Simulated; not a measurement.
# HoGa, PBEsol +U: a self-consistent calculation at fixed positions

Program: an electronic-structure code (development build), plane waves with its own PAW datasets. The cell is a slab in vacuum. It was generated, and needn't be a real material.

## Input

Lengths are in Å, energies in eV and positions fractional. Keys for the starting density, mixing and convergence are left out.

```yaml
crystal:
  lattice:
    - [4.130828, 0.0, 0.0]
    - [2.097927, 3.560874, 0.0]
    - [0.0, 0.0, 18.43264767]
  atoms:
    - { symbol: Ho, position: [0.289156, 0.279605, 0.53886169] }
    - { symbol: Ga, position: [0.60479, 0.490514, 0.46113831] }
kpoints:
  mp_grid: { grid: [5, 5, 1], shift: [0.0, 0.5, 0.0] }
magnetization:
  spin_polarized: false
scf:
  occupations: { method: fermi_dirac }
hamiltonian:
  pseudopotentials: { kind: paw }
  xc: pbesol
  hubbard:
    projectors: all-electron-ortho-atomic
    sites: [{ species: Ho, l: f, u_eff: 3.47 }]
efield:
  axis: 3
  dipole_correction: true
  amplitude: 0.191
basis:
  ecutwfc: 420
```

## Result

- Free energy: -14944.6004 eV per cell, -7472.3002 eV per atom (its zero depends on the PAW datasets)
- Energy extrapolated to zero smearing: -14944.5159 eV per cell
- Valence electrons: 34
- k-points at the start of the run: 13
- Spin: not polarised

Electrons near each atom are the smooth valence density's integral over a sphere (radii in Å: Ho 1.40, Ga 1.40). The spheres may overlap, only waves up to 11 Å⁻¹ are summed, and the values aren't ionic charges.

| Atom | Electrons |
|---|---|
| Ho 1 | 19.04 |
| Ga 2 | 11.96 |

Eigenvalues of the Hubbard occupation matrices (for one spin):

- Ho 1 4f: 0.00 0.42 0.99 0.99 0.99 0.99 1.00

Long-wave Fourier components of the smooth valence density, as its integral over the cell times exp(-iG·r), in electrons:

| h k l | d, Å | Re | Im |
|---|---|---|---|
| 0 0 1 | 18.433 | -32.5 | 1.83 |
| 0 0 2 | 9.216 | 28.4 | -3.38 |
| 0 0 3 | 6.144 | -22.6 | 4.47 |
| 0 0 4 | 4.608 | 15.8 | -5.04 |
| 0 0 5 | 3.687 | -8.90 | 5.12 |
| 1 1 0 | 3.587 | -5.42 | 0.80 |
| 0 1 0 | 3.561 | -12.6 | -15.3 |
| 1 0 0 | 3.559 | -11.4 | -8.50 |
| 1 1 1 | 3.521 | 2.47 | -5.94 |
| 1 1 -1 | 3.521 | 7.95 | 4.42 |
| 0 1 1 | 3.496 | 15.5 | 16.4 |
| 0 1 -1 | 3.496 | 8.77 | 13.1 |
| 1 0 1 | 3.494 | 15.9 | 9.14 |
| 1 0 -1 | 3.494 | 6.16 | 7.21 |

This state isn't known to be the ground state.
